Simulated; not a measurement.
# In4Li4Re3, a composed functional: a self-consistent calculation at fixed positions

Program: an electronic-structure code (development build), plane waves with its own PAW datasets. The cell is a stack of two films. It was generated, and needn't be a real material.

## Input

Lengths are in Å, energies in eV and positions fractional. Keys for the starting density, mixing and convergence are left out.

```yaml
crystal:
  lattice:
    - [3.136218, 0.001984, -0.00959]
    - [0.016974, 3.054853, -0.018495]
    - [-0.066786, -0.128483, 21.753047]
  atoms:
    - { symbol: In, position: [0.45193, 0.900056, 0.134386] }
    - { symbol: In, position: [0.44035, 0.877974, 0.327479] }
    - { symbol: In, position: [0.389617, 0.905728, 0.510066] }
    - { symbol: In, position: [0.334188, 0.884421, 0.706095] }
    - { symbol: Li, position: [0.902473, 0.402134, 0.048648] }
    - { symbol: Li, position: [0.837469, 0.352393, 0.235597] }
    - { symbol: Li, position: [0.852526, 0.347729, 0.435934] }
    - { symbol: Li, position: [0.888686, 0.38676, 0.591699] }
    - { symbol: Re, position: [0.904292, 0.696744, 0.803424] }
    - { symbol: Re, position: [0.259773, 0.296056, 0.886048] }
    - { symbol: Re, position: [0.832808, 0.731651, 0.95399] }
kpoints:
  mp_grid: { grid: [6, 6, 1], shift: [0.0, 0.5, 0.0] }
magnetization:
  spin_polarized: false
scf:
  occupations: { method: fermi_dirac, width: 0.0276 }
  lower_state_search: "off"
hamiltonian:
  pseudopotentials: { kind: paw }
  xc: { exchange: r2scan, correlation: pbe }
basis:
  ecutwfc: 500
```

## Result

- Free energy: -55899.9407 eV per cell, -5081.8128 eV per atom (its zero depends on the PAW datasets)
- Energy extrapolated to zero smearing: -55899.9352 eV per cell
- Valence electrons: 109
- k-points at the start of the run: 18
- Spin: not polarised

Electrons near each atom are the smooth valence density's integral over a sphere (radii in Å: In 1.40, Li 1.40, Re 1.40). The spheres may overlap, only waves up to 11 Å⁻¹ are summed, and the values aren't ionic charges.

| Atom | Electrons |
|---|---|
| In 1 | 11.45 |
| In 2 | 11.43 |
| In 3 | 11.56 |
| In 4 | 11.56 |
| Li 5 | 3.03 |
| Li 6 | 2.66 |
| Li 7 | 2.81 |
| Li 8 | 2.68 |
| Re 9 | 13.63 |
| Re 10 | 13.91 |
| Re 11 | 13.74 |

Long-wave Fourier components of the smooth valence density, as its integral over the cell times exp(-iG·r), in electrons:

| h k l | d, Å | Re | Im |
|---|---|---|---|
| 0 0 1 | 21.752 | 14.4 | 16.8 |
| 0 0 2 | 10.876 | -1.23 | 18.0 |
| 0 0 3 | 7.250 | -10.4 | 3.81 |
| 0 0 4 | 5.438 | -1.74 | 1.22 |
| 0 0 5 | 4.350 | -23.2 | 20.4 |
| 0 0 6 | 3.625 | 13.3 | 6.79 |
| 1 0 0 | 3.136 | -8.77 | -7.91 |
| 0 0 7 | 3.107 | -1.07 | 4.73 |
| 1 0 -1 | 3.107 | 7.53 | -6.73 |
| 1 0 1 | 3.101 | 14.2 | 21.9 |
| 0 1 0 | 3.055 | 12.6 | 22.1 |
| 0 1 -1 | 3.030 | -6.00 | 7.37 |
| 0 1 1 | 3.020 | -12.8 | -6.20 |
| 1 0 -2 | 3.018 | 3.69 | -4.04 |

This state isn't known to be the ground state.
